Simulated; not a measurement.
# Se4Ga2Cd, PBE: a self-consistent calculation at fixed positions

Program: an electronic-structure code (development build), plane waves with its own PAW datasets. The cell is a slab in vacuum. It was generated, and needn't be a real material.

## Input

Lengths are in Å, energies in eV and positions fractional. Keys for the starting density, mixing and convergence are left out.

```yaml
crystal:
  lattice:
    - [6.757688, 0.0, 0.0]
    - [2.452078, -5.202004, 0.0]
    - [0.0, 0.0, 15.747365]
  atoms:
    - { symbol: Se, position: [0.807133, 0.359021, 0.045122] }
    - { symbol: Se, position: [0.427205, 0.07374, 0.125902] }
    - { symbol: Se, position: [0.016102, 0.753315, 0.199319] }
    - { symbol: Se, position: [0.648839, 0.42048, 0.276942] }
    - { symbol: Ga, position: [0.701833, 0.169613, 0.157716] }
    - { symbol: Ga, position: [0.103436, 0.444644, 0.077683] }
    - { symbol: Cd, position: [0.344149, 0.831357, 0.246745] }
kpoints:
  mp_grid: { grid: [3, 4, 1], shift: [0.5, 0.5, 0.0] }
magnetization:
  spin_polarized: false
scf:
  occupations: { method: fermi_dirac }
  lower_state_search: "off"
hamiltonian:
  pseudopotentials: { kind: paw }
  xc: pbe
basis:
  ecutwfc: 420
```

## Result

- Free energy: -37698.0891 eV per cell, -5385.4413 eV per atom (its zero depends on the PAW datasets)
- Energy extrapolated to zero smearing: -37698.0703 eV per cell
- Valence electrons: 110
- k-points at the start of the run: 6
- Spin: not polarised

Electrons near each atom are the smooth valence density's integral over a sphere (radii in Å: Se 1.40, Ga 1.40, Cd 1.40). The spheres may overlap, only waves up to 11 Å⁻¹ are summed, and the values aren't ionic charges.

| Atom | Electrons |
|---|---|
| Se 1 | 15.06 |
| Se 2 | 15.19 |
| Se 3 | 15.01 |
| Se 4 | 15.10 |
| Ga 5 | 12.42 |
| Ga 6 | 11.94 |
| Cd 7 | 18.81 |

Long-wave Fourier components of the smooth valence density, as its integral over the cell times exp(-iG·r), in electrons:

| h k l | d, Å | Re | Im |
|---|---|---|---|
| 0 0 1 | 15.747 | 47.1 | -82.3 |
| 0 0 2 | 7.874 | -30.4 | -48.8 |
| 1 0 0 | 6.113 | -6.31 | 6.86 |
| 1 0 1 | 5.698 | 8.24 | 16.6 |
| 1 0 -1 | 5.698 | 6.98 | -5.33 |
| 0 0 3 | 5.249 | -16.4 | 4.28 |
| 1 1 0 | 5.206 | 12.3 | -8.07 |
| 0 1 0 | 5.202 | -5.12 | -8.45 |
| 1 1 1 | 4.943 | -12.3 | -14.5 |
| 1 1 -1 | 4.943 | -6.53 | 15.7 |
| 0 1 1 | 4.939 | 0.60 | -19.6 |
| 0 1 -1 | 4.939 | -7.51 | -15.0 |
| 1 0 2 | 4.828 | 16.2 | 2.70 |
| 1 0 -2 | 4.828 | 16.6 | 12.6 |

This state isn't known to be the ground state.
